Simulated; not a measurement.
# CsO2Cu3, r2SCAN0: a self-consistent calculation at fixed positions

Program: an electronic-structure code (development build), plane waves with its own PAW datasets. The cell matches entry 1534985 of the Crystallography Open Database, at 0.995 times its volume per atom.

## Input

Lengths are in Å, energies in eV and positions fractional. Keys for the starting density, mixing and convergence are left out.

```yaml
crystal:
  lattice:
    - [5.24051453, 0.0, 0.0]
    - [-2.62025727, 4.53841535, 0.0]
    - [0.0, 0.0, 5.43216764]
  atoms:
    - { symbol: Cs, position: [0.0, 0.0, 0.5] }
    - { symbol: O, position: [0.3333, 0.6667, 0.19] }
    - { symbol: O, position: [0.6667, 0.3333, 0.81] }
    - { symbol: Cu, position: [0.5, 0.5, 0.0], spin: 1.0 }
    - { symbol: Cu, position: [0.5, 0.0, 0.0], spin: 1.0 }
    - { symbol: Cu, position: [0.0, 0.5, 0.0], spin: 1.0 }
kpoints:
  mp_grid: { grid: [2, 2, 2], shift: [0, 0, 0] }
magnetization:
  spin_polarized: true
scf:
  occupations: { method: cold, width: 0.2204 }
hamiltonian:
  pseudopotentials: { kind: paw }
  xc: r2scan0
basis:
  ecutwfc: 500
```

## Result

The hybrid ran on the mesh above. Its free energy and density were then corrected to a 4×4×4 mesh, by adding the change that an r2SCAN run showed between the two meshes.

- Free energy: -26709.6086 eV per cell, -4451.6014 eV per atom (its zero depends on the PAW datasets)
- Valence electrons: 78
- k-points at the start of the run: 6
- Spin: collinear, with every site's spin moment under 0.01 μB

Electrons near each atom are the smooth valence density's integral over a sphere (radii in Å: Cs 1.40, O 0.95, Cu 1.40). The spheres may overlap, only waves up to 11 Å⁻¹ are summed, and the values aren't ionic charges.

| Atom | Electrons |
|---|---|
| Cs 1 | 6.65 |
| O 2 | 5.75 |
| O 3 | 5.75 |
| Cu 4 | 19.21 |
| Cu 5 | 19.21 |
| Cu 6 | 19.21 |

Long-wave Fourier components of the smooth valence density, as its integral over the cell times exp(-iG·r), in electrons:

| h k l | d, Å | Re | Im |
|---|---|---|---|
| 0 0 1 | 5.432 | 49.9 | 0.00 |
| 1 -1 0 | 4.538 | -16.8 | 0.00 |
| 0 1 0 | 4.538 | -16.8 | 0.00 |
| 1 0 0 | 4.538 | -16.8 | 0.00 |
| 1 -1 1 | 3.483 | -13.2 | 0.00 |
| 1 -1 -1 | 3.483 | -29.0 | 0.00 |
| 0 1 1 | 3.483 | -13.2 | 0.00 |
| 0 1 -1 | 3.483 | -29.0 | 0.00 |
| 1 0 1 | 3.483 | -29.0 | 0.00 |
| 1 0 -1 | 3.483 | -13.2 | 0.00 |
| 0 0 2 | 2.716 | 38.0 | 0.00 |
| 1 -2 0 | 2.620 | -3.44 | 0.00 |
| 2 -1 0 | 2.620 | -3.44 | 0.00 |
| 1 1 0 | 2.620 | -3.44 | 0.00 |

This state isn't known to be the ground state.
